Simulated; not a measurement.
# Tl2K2O2, PBE with spin-orbit coupling: a self-consistent calculation at fixed positions

Program: an electronic-structure code (development build), plane waves with its own PAW datasets. The cell matches entry 1528008 of the Crystallography Open Database, at 0.966 times its volume per atom.

## Input

Lengths are in Å, energies in eV and positions fractional. Keys for the starting density, mixing and convergence are left out.

```yaml
crystal:
  lattice:
    - [6.36188408, 1.78992869, 0.0]
    - [6.36188408, -1.78992869, 0.0]
    - [1.76503479, 0.0, -5.95865827]
  atoms:
    - { symbol: Tl, position: [0.362, 0.362, 0.851] }
    - { symbol: Tl, position: [0.638, 0.638, 0.149] }
    - { symbol: K, position: [0.128, 0.128, 0.654] }
    - { symbol: K, position: [0.872, 0.872, 0.346] }
    - { symbol: O, position: [0.748, 0.748, 0.76] }
    - { symbol: O, position: [0.252, 0.252, 0.24] }
kpoints:
  mp_grid: { grid: [5, 5, 3], shift: [0.0, 0.0, 0.5] }
magnetization:
  noncollinear: true
  spin_orbit: true
scf:
  occupations: { method: fermi_dirac, width: 0.0253 }
hamiltonian:
  pseudopotentials: { kind: paw_fr }
  xc: pbe
basis:
  ecutwfc: 420
```

## Result

- Free energy: -27170.9247 eV per cell, -4528.4875 eV per atom (its zero depends on the PAW datasets)
- Energy extrapolated to zero smearing: -27170.9247 eV per cell
- Valence electrons: 56
- k-points at the start of the run: 24
- Spin: spinor wavefunctions, with every site's spin moment under 0.01 μB

Electrons near each atom are the smooth valence density's integral over a sphere (radii in Å: Tl 1.40, K 1.40, O 0.95). The spheres may overlap, only waves up to 11 Å⁻¹ are summed, and the values aren't ionic charges.

| Atom | Electrons |
|---|---|
| Tl 1 | 11.27 |
| Tl 2 | 11.27 |
| K 3 | 7.92 |
| K 4 | 7.92 |
| O 5 | 5.54 |
| O 6 | 5.54 |

Long-wave Fourier components of the smooth valence density, as its integral over the cell times exp(-iG·r), in electrons:

| h k l | d, Å | Re | Im |
|---|---|---|---|
| 1 1 0 | 6.100 | -15.5 | 0.00 |
| 0 0 1 | 5.959 | 5.03 | 0.00 |
| 1 1 1 | 5.037 | -6.52 | 0.00 |
| 1 1 -1 | 3.762 | 1.55 | 0.00 |
| 0 1 0 | 3.435 | -2.62 | 0.00 |
| 1 0 0 | 3.435 | -2.62 | 0.00 |
| 2 2 1 | 3.095 | 0.69 | 0.00 |
| 0 1 1 | 3.085 | -3.96 | 0.00 |
| 1 0 1 | 3.085 | -3.96 | 0.00 |
| 2 2 0 | 3.050 | -14.4 | 0.00 |
| 1 1 2 | 3.039 | -12.9 | 0.00 |
| 0 0 2 | 2.979 | -16.9 | 0.00 |
| 0 1 -1 | 2.878 | -14.0 | 0.00 |
| 1 0 -1 | 2.878 | -14.0 | 0.00 |

This state isn't known to be the ground state.
